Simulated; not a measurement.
# AuTm3N2, r2SCAN: a self-consistent calculation at fixed positions

Program: an electronic-structure code (development build), plane waves with its own PAW datasets. The system is an isolated atom, molecule or cluster in a periodic box.

## Input

Lengths are in Å, energies in eV and positions fractional. Keys for the starting density, mixing and convergence are left out.

```yaml
crystal:
  lattice:
    - [15.789757, 0.0, 0.0]
    - [0.0, 15.789757, 0.0]
    - [0.0, 0.0, 15.789757]
  atoms:
    - { symbol: Au, position: [0.5, 0.5, 0.5] }
    - { symbol: Tm, position: [0.613811265, 0.613811265, 0.387120931] }
    - { symbol: "N", position: [0.5, 0.613811265, 0.319104056] }
    - { symbol: "N", position: [0.613811265, 0.5, 0.319104056] }
    - { symbol: Tm, position: [0.386188735, 0.613811265, 0.387120931] }
    - { symbol: Tm, position: [0.5, 0.5, 0.251087181] }
kpoints:
  mp_grid: { grid: [1, 1, 1], shift: [0.0, 0.0, 0.0] }
magnetization:
  spin_polarized: false
scf:
  occupations: { method: fermi_dirac, width: 0.0542 }
  lower_state_search: standard
hamiltonian:
  pseudopotentials: { kind: paw }
  xc: r2scan
basis:
  ecutwfc: 500
```

## Result

- Free energy: -52695.2620 eV per cell, -8782.5437 eV per atom (its zero depends on the PAW datasets)
- Energy extrapolated to zero smearing: -52695.0907 eV per cell
- Valence electrons: 98
- k-points at the start of the run: 1
- Spin: not polarised

Electrons near each atom are the smooth valence density's integral over a sphere (radii in Å: Au 1.40, Tm 1.40, N 1.02). The spheres may overlap, only waves up to 11 Å⁻¹ are summed, and the values aren't ionic charges.

| Atom | Electrons |
|---|---|
| Au 1 | 17.76 |
| Tm 2 | 21.18 |
| N 3 | 4.92 |
| N 4 | 4.69 |
| Tm 5 | 20.99 |
| Tm 6 | 21.18 |

Long-wave Fourier components of the smooth valence density, as its integral over the cell times exp(-iG·r), in electrons:

| h k l | d, Å | Re | Im |
|---|---|---|---|
| 0 0 1 | 15.790 | -57.3 | -60.9 |
| 0 1 0 | 15.790 | -84.2 | 32.6 |
| 1 0 0 | 15.790 | -84.1 | 3.37 |
| 0 1 1 | 11.165 | 69.5 | 28.7 |
| 0 1 -1 | 11.165 | 25.9 | -74.9 |
| 1 0 1 | 11.165 | 50.9 | 50.4 |
| 1 0 -1 | 11.165 | 44.7 | -53.1 |
| 1 1 0 | 11.165 | 73.5 | -28.6 |
| 1 -1 0 | 11.165 | 73.2 | 21.8 |
| 1 1 1 | 9.116 | -60.6 | -25.7 |
| 1 1 -1 | 9.116 | -20.4 | 63.6 |
| 1 -1 1 | 9.116 | -26.3 | -60.6 |
| 1 -1 -1 | 9.116 | -54.2 | 28.3 |
| 0 0 2 | 7.895 | -3.75 | 50.0 |

This state isn't known to be the ground state.
